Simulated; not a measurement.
# Si4Re3La2, PBE: a self-consistent calculation at fixed positions

Program: an electronic-structure code (development build), plane waves with its own PAW datasets. The cell is a crystal's, with a point defect. It was generated, and needn't be a real material.

## Input

Lengths are in Å, energies in eV and positions fractional. Keys for the starting density, mixing and convergence are left out.

```yaml
crystal:
  lattice:
    - [0.019253, 4.284732, 0.06919]
    - [4.175934, 0.019674, -0.054403]
    - [2.232696, 1.976623, -10.618496]
  atoms:
    - { symbol: Si, position: [0.613083, 0.385146, 0.275289] }
    - { symbol: Si, position: [0.381376, 0.665893, 0.712725] }
    - { symbol: Re, position: [0.967869, 0.716796, 0.571867] }
    - { symbol: Re, position: [0.456517, 0.255053, 0.577022] }
    - { symbol: Re, position: [0.537123, 0.819747, 0.416748] }
    - { symbol: La, position: [0.190273, 0.933316, 0.165155] }
    - { symbol: La, position: [0.811131, 0.088391, 0.842773] }
    - { symbol: Si, position: [0.665425, 0.466086, 0.073287] }
    - { symbol: Si, position: [0.294005, 0.522276, 0.911673] }
kpoints:
  mp_grid: { grid: [4, 5, 2], shift: [0.5, 0.5, 0.5] }
magnetization:
  spin_polarized: false
scf:
  occupations: { method: fermi_dirac }
  lower_state_search: "off"
hamiltonian:
  pseudopotentials: { kind: paw }
  xc: pbe
basis:
  ecutwfc: 420
```

## Result

- Free energy: -47647.3247 eV per cell, -5294.1472 eV per atom (its zero depends on the PAW datasets)
- Energy extrapolated to zero smearing: -47647.2295 eV per cell
- Valence electrons: 83
- k-points at the start of the run: 20
- Spin: not polarised

Electrons near each atom are the smooth valence density's integral over a sphere (radii in Å: Si 1.40, Re 1.40, La 1.40). The spheres may overlap, only waves up to 11 Å⁻¹ are summed, and the values aren't ionic charges.

| Atom | Electrons |
|---|---|
| Si 1 | 3.60 |
| Si 2 | 3.89 |
| Re 3 | 13.44 |
| Re 4 | 13.54 |
| Re 5 | 13.62 |
| La 6 | 8.26 |
| La 7 | 8.27 |
| Si 8 | 3.53 |
| Si 9 | 3.57 |

Long-wave Fourier components of the smooth valence density, as its integral over the cell times exp(-iG·r), in electrons:

| h k l | d, Å | Re | Im |
|---|---|---|---|
| 0 0 1 | 10.619 | -22.2 | 5.70 |
| 0 0 2 | 5.309 | 11.7 | -8.80 |
| 1 0 0 | 4.225 | -10.6 | 1.48 |
| 1 0 1 | 4.172 | 6.74 | 4.02 |
| 0 1 1 | 4.117 | 7.82 | -12.7 |
| 0 1 0 | 4.076 | 6.19 | 8.80 |
| 1 0 -1 | 3.719 | 12.6 | -6.02 |
| 0 1 2 | 3.638 | -6.46 | 9.70 |
| 1 0 2 | 3.612 | -13.8 | -5.94 |
| 0 1 -1 | 3.556 | -5.09 | -4.98 |
| 0 0 3 | 3.540 | -11.5 | 10.1 |
| 1 0 -2 | 3.067 | 4.05 | 7.51 |
| 0 1 3 | 3.017 | 1.77 | -5.43 |
| 1 1 1 | 3.004 | -2.21 | -7.75 |

This state isn't known to be the ground state.
